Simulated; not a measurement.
# Rh3Cr, PBEsol: a self-consistent calculation at fixed positions

Program: an electronic-structure code (development build), plane waves with its own PAW datasets. The cell is a known structure type with other elements put in, at an estimated volume. It was generated, and needn't be a real material.

## Input

Lengths are in Å, energies in eV and positions fractional. Keys for the starting density, mixing and convergence are left out.

```yaml
crystal:
  lattice:
    - [3.78424879, 0.0, 0.0]
    - [0.0, 3.78424879, 0.0]
    - [0.0, 0.0, 3.78424879]
  atoms:
    - { symbol: Rh, position: [0.0, 0.5, 0.5] }
    - { symbol: Rh, position: [0.5, 0.0, 0.5] }
    - { symbol: Rh, position: [0.5, 0.5, 0.0] }
    - { symbol: Cr, position: [0.0, 0.0, 0.0] }
kpoints:
  mp_grid: { grid: [5, 5, 5], shift: [0.0, 0.0, 0.0] }
magnetization:
  spin_polarized: false
scf:
  occupations: { method: fermi_dirac }
  lower_state_search: "off"
hamiltonian:
  pseudopotentials: { kind: paw }
  xc: pbesol
basis:
  ecutwfc: 420
```

## Result

- Free energy: -22365.7509 eV per cell, -5591.4377 eV per atom (its zero depends on the PAW datasets)
- Energy extrapolated to zero smearing: -22365.6565 eV per cell
- Valence electrons: 65
- k-points at the start of the run: 10
- Spin: not polarised

Electrons near each atom are the smooth valence density's integral over a sphere (radii in Å: Rh 1.40, Cr 1.40). The spheres may overlap, only waves up to 11 Å⁻¹ are summed, and the values aren't ionic charges.

| Atom | Electrons |
|---|---|
| Rh 1 | 16.47 |
| Rh 2 | 16.47 |
| Rh 3 | 16.47 |
| Cr 4 | 13.54 |

Long-wave Fourier components of the smooth valence density, as its integral over the cell times exp(-iG·r), in electrons:

| h k l | d, Å | Re | Im |
|---|---|---|---|
| 0 0 1 | 3.784 | -1.87 | 0.00 |
| 0 1 0 | 3.784 | -1.87 | 0.00 |
| 1 0 0 | 3.784 | -1.87 | 0.00 |
| 0 1 1 | 2.676 | -1.00 | 0.00 |
| 0 1 -1 | 2.676 | -1.00 | 0.00 |
| 1 0 1 | 2.676 | -1.00 | 0.00 |
| 1 0 -1 | 2.676 | -1.00 | 0.00 |
| 1 1 0 | 2.676 | -1.00 | 0.00 |
| 1 -1 0 | 2.676 | -1.00 | 0.00 |
| 1 1 1 | 2.185 | 29.7 | 0.00 |
| 1 1 -1 | 2.185 | 29.7 | 0.00 |
| 1 -1 1 | 2.185 | 29.7 | 0.00 |
| 1 -1 -1 | 2.185 | 29.7 | 0.00 |
| 0 0 2 | 1.892 | 24.3 | 0.00 |

This state isn't known to be the ground state.
